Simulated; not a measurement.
# H6Ca2Ni2, a composed functional: a self-consistent calculation at fixed positions

Program: an electronic-structure code (development build), plane waves with its own PAW datasets. The cell is strained, with displaced atoms. It was generated, and needn't be a real material.

## Input

Lengths are in Å, energies in eV and positions fractional. Keys for the starting density, mixing and convergence are left out.

```yaml
crystal:
  lattice:
    - [6.895123, -0.055717, 0.077522]
    - [-0.027858, 3.47909, -0.011037]
    - [0.038761, -0.011037, 3.412587]
  atoms:
    - { symbol: H, position: [0.266599, 0.022526, 0.984277] }
    - { symbol: H, position: [0.719895, 0.022447, 0.00081] }
    - { symbol: H, position: [0.002625, 0.521628, 0.007731] }
    - { symbol: H, position: [0.48066, 0.514369, 0.939271] }
    - { symbol: H, position: [0.997405, 0.996555, 0.547098] }
    - { symbol: H, position: [0.498952, 0.989932, 0.512835] }
    - { symbol: Ca, position: [0.242602, 0.523784, 0.495391] }
    - { symbol: Ca, position: [0.726118, 0.492543, 0.52261] }
    - { symbol: Ni, position: [0.979818, 0.025675, 0.965749] }
    - { symbol: Ni, position: [0.509715, 0.978637, 0.962747] }
kpoints:
  mp_grid: { grid: [3, 5, 5], shift: [0.5, 0.5, 0.5] }
magnetization:
  spin_polarized: false
scf:
  occupations: { method: fermi_dirac }
  lower_state_search: "off"
hamiltonian:
  pseudopotentials: { kind: paw }
  xc: { exchange: r2scan, correlation: pbesol }
basis:
  ecutwfc: 500
```

## Result

- Free energy: -15451.1054 eV per cell, -1545.1105 eV per atom (its zero depends on the PAW datasets)
- Energy extrapolated to zero smearing: -15451.0763 eV per cell
- Valence electrons: 62
- k-points at the start of the run: 38
- Spin: not polarised

Electrons near each atom are the smooth valence density's integral over a sphere (radii in Å: H 0.66, Ca 1.40, Ni 1.38). The spheres may overlap, only waves up to 11 Å⁻¹ are summed, and the values aren't ionic charges.

| Atom | Electrons |
|---|---|
| H 1 | 0.69 |
| H 2 | 0.80 |
| H 3 | 0.71 |
| H 4 | 0.73 |
| H 5 | 0.78 |
| H 6 | 0.75 |
| Ca 7 | 8.55 |
| Ca 8 | 8.65 |
| Ni 9 | 18.11 |
| Ni 10 | 18.47 |

Long-wave Fourier components of the smooth valence density, as its integral over the cell times exp(-iG·r), in electrons:

| h k l | d, Å | Re | Im |
|---|---|---|---|
| 1 0 0 | 6.893 | -1.25 | 2.98 |
| 0 1 0 | 3.479 | 17.9 | 0.29 |
| 2 0 0 | 3.447 | 17.9 | -0.54 |
| 0 0 1 | 3.412 | 17.3 | 7.86 |
| 1 -1 0 | 3.126 | -1.06 | 6.69 |
| 1 1 0 | 3.086 | 1.56 | -1.33 |
| 1 0 1 | 3.086 | -1.03 | 1.98 |
| 1 0 -1 | 3.031 | 1.86 | 3.05 |
| 2 -1 0 | 2.468 | 31.0 | 3.55 |
| 2 0 1 | 2.453 | 30.9 | 8.57 |
| 0 1 -1 | 2.443 | 31.4 | -5.87 |
| 2 1 0 | 2.429 | 32.0 | 2.71 |
| 0 1 1 | 2.428 | 31.4 | 4.09 |
| 2 0 -1 | 2.398 | 30.8 | -1.95 |

This state isn't known to be the ground state.
